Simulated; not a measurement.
# Cd2Ge6, PBE: a self-consistent calculation at fixed positions

Program: an electronic-structure code (development build), plane waves with its own PAW datasets. The cell is a known structure type with other elements put in, at an estimated volume. It was generated, and needn't be a real material.

## Input

Lengths are in Å, energies in eV and positions fractional. Keys for the starting density, mixing and convergence are left out.

```yaml
crystal:
  lattice:
    - [4.016794, 0.0, 0.0]
    - [2.008397, -10.295395, 0.0]
    - [0.0, 0.0, -3.894561]
  atoms:
    - { symbol: Cd, position: [0.4161, 0.1678, 0.75] }
    - { symbol: Cd, position: [0.5839, 0.8322, 0.25] }
    - { symbol: Ge, position: [0.0375, 0.925, 0.75] }
    - { symbol: Ge, position: [0.9625, 0.075, 0.25] }
    - { symbol: Ge, position: [0.8044, 0.3912, 0.75] }
    - { symbol: Ge, position: [0.1956, 0.6088, 0.25] }
    - { symbol: Ge, position: [0.697, 0.606, 0.75] }
    - { symbol: Ge, position: [0.303, 0.394, 0.25] }
kpoints:
  mp_grid: { grid: [5, 2, 5], shift: [0.5, 0.5, 0.0] }
magnetization:
  spin_polarized: false
scf:
  occupations: { method: fermi_dirac }
  lower_state_search: "off"
hamiltonian:
  pseudopotentials: { kind: paw }
  xc: pbe
basis:
  ecutwfc: 420
```

## Result

- Free energy: -42275.3471 eV per cell, -5284.4184 eV per atom (its zero depends on the PAW datasets)
- Energy extrapolated to zero smearing: -42275.2866 eV per cell
- Valence electrons: 124
- k-points at the start of the run: 15
- Spin: not polarised

Electrons near each atom are the smooth valence density's integral over a sphere (radii in Å: Cd 1.40, Ge 1.40). The spheres may overlap, only waves up to 11 Å⁻¹ are summed, and the values aren't ionic charges.

| Atom | Electrons |
|---|---|
| Cd 1 | 18.67 |
| Cd 2 | 18.67 |
| Ge 3 | 12.92 |
| Ge 4 | 12.92 |
| Ge 5 | 12.99 |
| Ge 6 | 12.99 |
| Ge 7 | 12.97 |
| Ge 8 | 12.97 |

Long-wave Fourier components of the smooth valence density, as its integral over the cell times exp(-iG·r), in electrons:

| h k l | d, Å | Re | Im |
|---|---|---|---|
| 0 1 0 | 10.295 | 0.93 | 0.00 |
| 0 2 0 | 5.148 | 7.14 | 0.00 |
| 1 0 0 | 3.942 | -5.35 | 0.00 |
| 1 1 0 | 3.942 | -5.34 | 0.00 |
| 0 1 1 | 3.643 | 16.7 | 0.00 |
| 0 1 -1 | 3.643 | -16.7 | 0.00 |
| 1 2 0 | 3.467 | 15.8 | 0.00 |
| 1 -1 0 | 3.467 | 15.8 | 0.00 |
| 0 3 0 | 3.432 | -7.75 | 0.00 |
| 0 2 1 | 3.106 | 7.54 | 0.00 |
| 0 2 -1 | 3.106 | -7.54 | 0.00 |
| 1 3 0 | 2.876 | 29.9 | 0.00 |
| 1 -2 0 | 2.876 | 29.9 | 0.00 |
| 1 0 1 | 2.771 | -17.7 | 0.00 |

This state isn't known to be the ground state.
